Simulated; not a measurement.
# Cr2Rb4H2, PBE +U: a self-consistent calculation at fixed positions

Program: an electronic-structure code (development build), plane waves with its own PAW datasets. The cell is a known structure type with other elements put in, at an estimated volume. It was generated, and needn't be a real material.

## Input

Lengths are in Å, energies in eV and positions fractional. Keys for the starting density, mixing and convergence are left out.

```yaml
crystal:
  lattice:
    - [7.0434738, 0.0, 0.0]
    - [0.0, 6.22487647, 0.0]
    - [0.0, 0.0, 4.28304317]
  atoms:
    - { symbol: Cr, position: [0.0, 0.256, 0.0], spin: 3.0 }
    - { symbol: Cr, position: [0.5, 0.744, 0.5], spin: -3.0 }
    - { symbol: Rb, position: [0.364, 0.469, 0.0] }
    - { symbol: Rb, position: [0.864, 0.531, 0.5] }
    - { symbol: Rb, position: [0.667, 0.003, 0.0] }
    - { symbol: Rb, position: [0.167, 0.997, 0.5] }
    - { symbol: H, position: [0.5275, 0.211, 0.0] }
    - { symbol: H, position: [0.0275, 0.789, 0.5] }
kpoints:
  mp_grid: { grid: [3, 3, 4], shift: [0.0, 0.0, 0.0] }
magnetization:
  spin_polarized: true
scf:
  occupations: { method: fermi_dirac, width: 0.0305 }
  lower_state_search: "off"
hamiltonian:
  pseudopotentials: { kind: paw }
  xc: pbe
  hubbard:
    projectors: all-electron-ortho-atomic
    sites: [{ species: Cr, l: d, u_eff: 3.78 }]
basis:
  ecutwfc: 420
```

## Result

- Free energy: -19838.5605 eV per cell, -2479.8201 eV per atom (its zero depends on the PAW datasets)
- Energy extrapolated to zero smearing: -19838.5567 eV per cell
- Valence electrons: 66
- k-points at the start of the run: 15
- Spin: collinear
- Total spin moment of the cell: about 0.0 μB

Electrons near each atom are the smooth valence density's integral over a sphere (radii in Å: Cr 1.40, Rb 1.40, H 0.66). The spheres may overlap, only waves up to 11 Å⁻¹ are summed, and the values aren't ionic charges. The spin moments are the program's own, from other spheres that don't overlap.

| Atom | Electrons | Spin moment, μB |
|---|---|---|
| Cr 1 | 13.09 | 4.39 |
| Cr 2 | 13.09 | -4.39 |
| Rb 3 | 7.66 | -0.01 |
| Rb 4 | 7.66 | 0.01 |
| Rb 5 | 7.82 | -0.01 |
| Rb 6 | 7.82 | 0.01 |
| H 7 | 0.80 | 0.01 |
| H 8 | 0.80 | -0.01 |

Long-wave Fourier components of the smooth valence density, as its integral over the cell times exp(-iG·r), in electrons:

| h k l | d, Å | Re | Im |
|---|---|---|---|
| 0 1 0 | 6.225 | -0.20 | 0.00 |
| 1 1 0 | 4.664 | -1.36 | -19.8 |
| 1 -1 0 | 4.664 | 1.36 | 19.8 |
| 1 0 1 | 3.660 | 7.37 | 1.50 |
| 1 0 -1 | 3.660 | 7.37 | 1.50 |
| 0 1 1 | 3.529 | 0.00 | -24.6 |
| 0 1 -1 | 3.529 | 0.00 | -24.6 |
| 2 0 0 | 3.522 | 16.0 | 0.74 |
| 1 1 1 | 3.155 | 0.19 | 14.3 |
| 1 1 -1 | 3.155 | 0.19 | 14.3 |
| 1 -1 1 | 3.155 | 0.19 | 14.3 |
| 1 -1 -1 | 3.155 | 0.19 | 14.3 |
| 0 2 0 | 3.112 | -4.29 | 0.00 |
| 2 1 0 | 3.065 | -3.51 | -15.7 |

This state isn't known to be the ground state.
